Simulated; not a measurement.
# Pb2Ge2O4Os2, a composed functional: a self-consistent calculation at fixed positions

Program: an electronic-structure code (development build), plane waves with its own PAW datasets. The cell is a known structure type with other elements put in, at an estimated volume. It was generated, and needn't be a real material.

## Input

Lengths are in Å, energies in eV and positions fractional. Keys for the starting density, mixing and convergence are left out.

```yaml
crystal:
  lattice:
    - [5.206834, 0.0, 0.0]
    - [2.603417, -5.689602, 0.0]
    - [0.0, 0.0, -5.062794]
  atoms:
    - { symbol: Pb, position: [0.3812, 0.2376, 0.75] }
    - { symbol: Pb, position: [0.6188, 0.7624, 0.25] }
    - { symbol: Ge, position: [0.0795, 0.841, 0.75] }
    - { symbol: Ge, position: [0.9205, 0.159, 0.25] }
    - { symbol: O, position: [0.2183, 0.0, 0.0] }
    - { symbol: O, position: [0.7817, 0.0, 0.5] }
    - { symbol: O, position: [0.7817, 0.0, 0.0] }
    - { symbol: O, position: [0.2183, 0.0, 0.5] }
    - { symbol: Os, position: [0.7458, 0.5084, 0.75] }
    - { symbol: Os, position: [0.2542, 0.4916, 0.25] }
kpoints:
  mp_grid: { grid: [4, 3, 4], shift: [0.0, 0.5, 0.0] }
magnetization:
  spin_polarized: false
scf:
  occupations: { method: fermi_dirac, width: 0.115 }
  lower_state_search: "off"
hamiltonian:
  pseudopotentials: { kind: paw }
  xc: { exchange: pbe, correlation: lyp }
basis:
  ecutwfc: 420
```

## Result

- Free energy: -57374.1231 eV per cell, -5737.4123 eV per atom (its zero depends on the PAW datasets)
- Energy extrapolated to zero smearing: -57373.9713 eV per cell
- Valence electrons: 112
- k-points at the start of the run: 21
- Spin: not polarised

Electrons near each atom are the smooth valence density's integral over a sphere (radii in Å: Pb 1.40, Ge 1.40, O 0.95, Os 1.40). The spheres may overlap, only waves up to 11 Å⁻¹ are summed, and the values aren't ionic charges.

| Atom | Electrons |
|---|---|
| Pb 1 | 12.02 |
| Pb 2 | 12.02 |
| Ge 3 | 13.64 |
| Ge 4 | 13.64 |
| O 5 | 5.77 |
| O 6 | 5.77 |
| O 7 | 5.77 |
| O 8 | 5.77 |
| Os 9 | 14.51 |
| Os 10 | 14.51 |

Long-wave Fourier components of the smooth valence density, as its integral over the cell times exp(-iG·r), in electrons:

| h k l | d, Å | Re | Im |
|---|---|---|---|
| 0 1 0 | 5.690 | 10.1 | 0.00 |
| 1 0 0 | 4.735 | 8.59 | 0.00 |
| 1 1 0 | 4.735 | 8.59 | 0.00 |
| 0 1 1 | 3.782 | -1.05 | 0.00 |
| 0 1 -1 | 3.782 | 1.05 | 0.00 |
| 1 0 1 | 3.458 | 0.80 | 0.00 |
| 1 0 -1 | 3.458 | -0.80 | 0.00 |
| 1 1 1 | 3.458 | -0.80 | 0.00 |
| 1 1 -1 | 3.458 | 0.80 | 0.00 |
| 1 2 0 | 3.066 | 15.9 | 0.00 |
| 1 -1 0 | 3.066 | 15.9 | 0.00 |
| 0 2 0 | 2.845 | 12.5 | 0.00 |
| 1 2 1 | 2.623 | -43.2 | 0.00 |
| 1 2 -1 | 2.623 | 43.2 | 0.00 |

This state isn't known to be the ground state.
